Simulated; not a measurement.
# Pb5Re6S2, PBE: a self-consistent calculation at fixed positions

Program: an electronic-structure code (development build), plane waves with its own PAW datasets. The cell is a known structure type with other elements put in, then strained and with its atoms displaced. It was generated, and needn't be a real material.

## Input

Lengths are in Å, energies in eV and positions fractional. Keys for the starting density, mixing and convergence are left out.

```yaml
crystal:
  lattice:
    - [-0.017624, 3.832028, -0.012866]
    - [6.137675, -1.94449, -0.018741]
    - [1.790608, 0.033698, -12.459772]
  atoms:
    - { symbol: Pb, position: [0.030569, 0.002765, 0.008478] }
    - { symbol: Re, position: [0.377763, 0.752818, 0.934223] }
    - { symbol: Re, position: [0.664257, 0.269544, 0.064544] }
    - { symbol: Re, position: [0.131495, 0.236769, 0.796434] }
    - { symbol: Re, position: [0.857996, 0.770514, 0.201416] }
    - { symbol: Pb, position: [0.124106, 0.268628, 0.547349] }
    - { symbol: Pb, position: [0.89574, 0.760509, 0.455302] }
    - { symbol: Pb, position: [0.212512, 0.446611, 0.244128] }
    - { symbol: Pb, position: [0.729461, 0.55012, 0.758233] }
    - { symbol: S, position: [0.27352, 0.567753, 0.407819] }
    - { symbol: S, position: [0.706693, 0.442822, 0.605448] }
    - { symbol: Re, position: [0.447173, 0.863534, 0.641609] }
    - { symbol: Re, position: [0.533667, 0.156096, 0.35513] }
kpoints:
  mp_grid: { grid: [5, 3, 2], shift: [0.5, 0.5, 0.0] }
magnetization:
  spin_polarized: false
scf:
  occupations: { method: fermi_dirac, width: 0.062 }
  lower_state_search: "off"
hamiltonian:
  pseudopotentials: { kind: paw }
  xc: pbe
basis:
  ecutwfc: 420
```

## Result

- Free energy: -126508.0281 eV per cell, -9731.3868 eV per atom (its zero depends on the PAW datasets)
- Energy extrapolated to zero smearing: -126507.8832 eV per cell
- Valence electrons: 172
- k-points at the start of the run: 16
- Spin: not polarised

Electrons near each atom are the smooth valence density's integral over a sphere (radii in Å: Pb 1.40, Re 1.40, S 1.32). The spheres may overlap, only waves up to 11 Å⁻¹ are summed, and the values aren't ionic charges.

| Atom | Electrons |
|---|---|
| Pb 1 | 12.48 |
| Re 2 | 13.13 |
| Re 3 | 13.16 |
| Re 4 | 13.30 |
| Re 5 | 13.29 |
| Pb 6 | 12.42 |
| Pb 7 | 12.35 |
| Pb 8 | 12.38 |
| Pb 9 | 12.55 |
| S 10 | 5.91 |
| S 11 | 6.01 |
| Re 12 | 13.17 |
| Re 13 | 13.20 |

Long-wave Fourier components of the smooth valence density, as its integral over the cell times exp(-iG·r), in electrons:

| h k l | d, Å | Re | Im |
|---|---|---|---|
| 0 0 1 | 12.452 | -3.31 | -0.15 |
| 0 0 2 | 6.226 | 1.55 | -1.77 |
| 0 1 0 | 6.063 | -3.14 | -1.00 |
| 0 1 1 | 5.795 | 7.86 | -0.60 |
| 0 1 -1 | 5.162 | 8.29 | 0.62 |
| 0 1 2 | 4.701 | 20.3 | 0.95 |
| 0 0 3 | 4.151 | 6.43 | -1.12 |
| 0 1 -2 | 4.057 | 20.5 | 1.56 |
| 0 1 3 | 3.686 | 2.78 | -2.41 |
| 1 -1 0 | 3.664 | 9.64 | -0.63 |
| 1 0 0 | 3.643 | 3.52 | -1.60 |
| 1 -1 -1 | 3.552 | 8.11 | -1.35 |
| 1 0 1 | 3.545 | 7.52 | -2.12 |
| 1 -1 1 | 3.480 | -7.88 | 1.50 |

This state isn't known to be the ground state.
